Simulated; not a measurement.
# As4Mn4Eu2, r2SCAN: a self-consistent calculation at fixed positions

Program: an electronic-structure code (development build), plane waves with its own PAW datasets. The cell is a crystal's, with a point defect. It was generated, and needn't be a real material.

## Input

Lengths are in Å, energies in eV and positions fractional. Keys for the starting density, mixing and convergence are left out.

```yaml
crystal:
  lattice:
    - [6.527264, 3.770696, -0.010303]
    - [-2.273724, 3.940384, -0.032409]
    - [0.018628, -0.052314, 7.300782]
  atoms:
    - { symbol: As, position: [0.144974, 0.517892, 0.260633] }
    - { symbol: As, position: [0.684475, 0.97219, 0.279796] }
    - { symbol: Mn, position: [0.313714, 0.036695, 0.733768] }
    - { symbol: As, position: [0.838688, 0.515807, 0.731846] }
    - { symbol: Eu, position: [0.977134, 0.986288, 0.977555] }
    - { symbol: Eu, position: [0.500514, 0.449583, 0.012244] }
    - { symbol: Mn, position: [0.124266, 0.434496, 0.580223] }
    - { symbol: Mn, position: [0.651999, 0.009653, 0.612125] }
    - { symbol: As, position: [0.35003, 0.990709, 0.370357] }
    - { symbol: Mn, position: [0.809805, 0.562724, 0.384621] }
kpoints:
  mp_grid: { grid: [3, 4, 3], shift: [0.5, 0.5, 0.0] }
magnetization:
  spin_polarized: false
scf:
  occupations: { method: fermi_dirac }
  lower_state_search: standard
hamiltonian:
  pseudopotentials: { kind: paw }
  xc: r2scan
basis:
  ecutwfc: 500
```

## Result

- Free energy: -52613.2304 eV per cell, -5261.3230 eV per atom (its zero depends on the PAW datasets)
- Energy extrapolated to zero smearing: -52612.8573 eV per cell
- Valence electrons: 154
- k-points at the start of the run: 18
- Spin: not polarised

Electrons near each atom are the smooth valence density's integral over a sphere (radii in Å: As 1.40, Mn 1.40, Eu 1.40). The spheres may overlap, only waves up to 11 Å⁻¹ are summed, and the values aren't ionic charges.

| Atom | Electrons |
|---|---|
| As 1 | 14.05 |
| As 2 | 14.28 |
| Mn 3 | 14.13 |
| As 4 | 14.13 |
| Eu 5 | 14.63 |
| Eu 6 | 14.59 |
| Mn 7 | 14.25 |
| Mn 8 | 14.11 |
| As 9 | 13.82 |
| Mn 10 | 14.36 |

Long-wave Fourier components of the smooth valence density, as its integral over the cell times exp(-iG·r), in electrons:

| h k l | d, Å | Re | Im |
|---|---|---|---|
| 1 0 0 | 7.538 | 3.57 | 6.24 |
| 0 0 1 | 7.300 | -19.5 | -2.26 |
| 1 0 -1 | 5.251 | -1.24 | -5.35 |
| 1 0 1 | 5.237 | -0.48 | 2.01 |
| 0 1 0 | 4.549 | 2.12 | -1.23 |
| 1 1 0 | 3.896 | -36.2 | 3.26 |
| 1 -1 0 | 3.894 | -14.2 | -6.13 |
| 0 1 -1 | 3.886 | -10.7 | -6.21 |
| 0 1 1 | 3.836 | 10.8 | 1.89 |
| 2 0 0 | 3.769 | -17.4 | -1.54 |
| 0 0 2 | 3.650 | -13.5 | 3.70 |
| 1 1 -1 | 3.457 | 31.2 | 7.21 |
| 1 -1 1 | 3.452 | 50.3 | -2.16 |
| 1 -1 -1 | 3.420 | 21.3 | -7.13 |

This state isn't known to be the ground state.
